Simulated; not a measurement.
# Pd4In2Sr4, r2SCAN: a self-consistent calculation at fixed positions

Program: an electronic-structure code (development build), plane waves with its own PAW datasets. The cell is a known structure type with other elements put in, at an estimated volume. It was generated, and needn't be a real material.

## Input

Lengths are in Å, energies in eV and positions fractional. Keys for the starting density, mixing and convergence are left out.

```yaml
crystal:
  lattice:
    - [5.037867, 2.938919, 0.0]
    - [5.037867, -2.938919, 0.0]
    - [1.856337, 0.0, -7.933237]
  atoms:
    - { symbol: Pd, position: [0.27382, 0.99836, 0.99744] }
    - { symbol: Pd, position: [0.00164, 0.72618, 0.50256] }
    - { symbol: Pd, position: [0.72618, 0.00164, 0.00256] }
    - { symbol: Pd, position: [0.99836, 0.27382, 0.49744] }
    - { symbol: In, position: [0.1312, 0.8688, 0.75] }
    - { symbol: In, position: [0.8688, 0.1312, 0.25] }
    - { symbol: Sr, position: [0.49302, 0.21062, 0.64778] }
    - { symbol: Sr, position: [0.78938, 0.50698, 0.85222] }
    - { symbol: Sr, position: [0.50698, 0.78938, 0.35222] }
    - { symbol: Sr, position: [0.21062, 0.49302, 0.14778] }
kpoints:
  mp_grid: { grid: [4, 4, 3], shift: [0.0, 0.0, 0.0] }
magnetization:
  spin_polarized: false
scf:
  occupations: { method: fermi_dirac }
  lower_state_search: "off"
hamiltonian:
  pseudopotentials: { kind: paw }
  xc: r2scan
basis:
  ecutwfc: 500
```

## Result

- Free energy: -53393.8489 eV per cell, -5339.3849 eV per atom (its zero depends on the PAW datasets)
- Energy extrapolated to zero smearing: -53393.7837 eV per cell
- Valence electrons: 138
- k-points at the start of the run: 17
- Spin: not polarised

Electrons near each atom are the smooth valence density's integral over a sphere (radii in Å: Pd 1.40, In 1.40, Sr 1.40). The spheres may overlap, only waves up to 11 Å⁻¹ are summed, and the values aren't ionic charges.

| Atom | Electrons |
|---|---|
| Pd 1 | 17.41 |
| Pd 2 | 17.41 |
| Pd 3 | 17.41 |
| Pd 4 | 17.41 |
| In 5 | 11.67 |
| In 6 | 11.67 |
| Sr 7 | 8.10 |
| Sr 8 | 8.10 |
| Sr 9 | 8.10 |
| Sr 10 | 8.10 |

Long-wave Fourier components of the smooth valence density, as its integral over the cell times exp(-iG·r), in electrons:

| h k l | d, Å | Re | Im |
|---|---|---|---|
| 0 1 0 | 5.042 | 29.6 | 0.00 |
| 1 0 0 | 5.042 | 29.6 | 0.00 |
| 1 1 0 | 4.905 | 4.09 | 0.00 |
| 0 1 1 | 4.501 | 18.8 | 0.00 |
| 1 0 1 | 4.501 | -18.8 | 0.00 |
| 0 1 -1 | 4.046 | 28.5 | 0.00 |
| 1 0 -1 | 4.046 | -28.5 | 0.00 |
| 0 0 2 | 3.967 | 30.3 | 0.00 |
| 1 1 2 | 3.499 | -0.97 | 0.00 |
| 0 1 2 | 3.312 | 3.15 | 0.00 |
| 1 0 2 | 3.312 | 3.15 | 0.00 |
| 0 1 -2 | 2.954 | 19.6 | 0.00 |
| 1 0 -2 | 2.954 | 19.6 | 0.00 |
| 1 -1 0 | 2.939 | -12.2 | 0.00 |

This state isn't known to be the ground state.
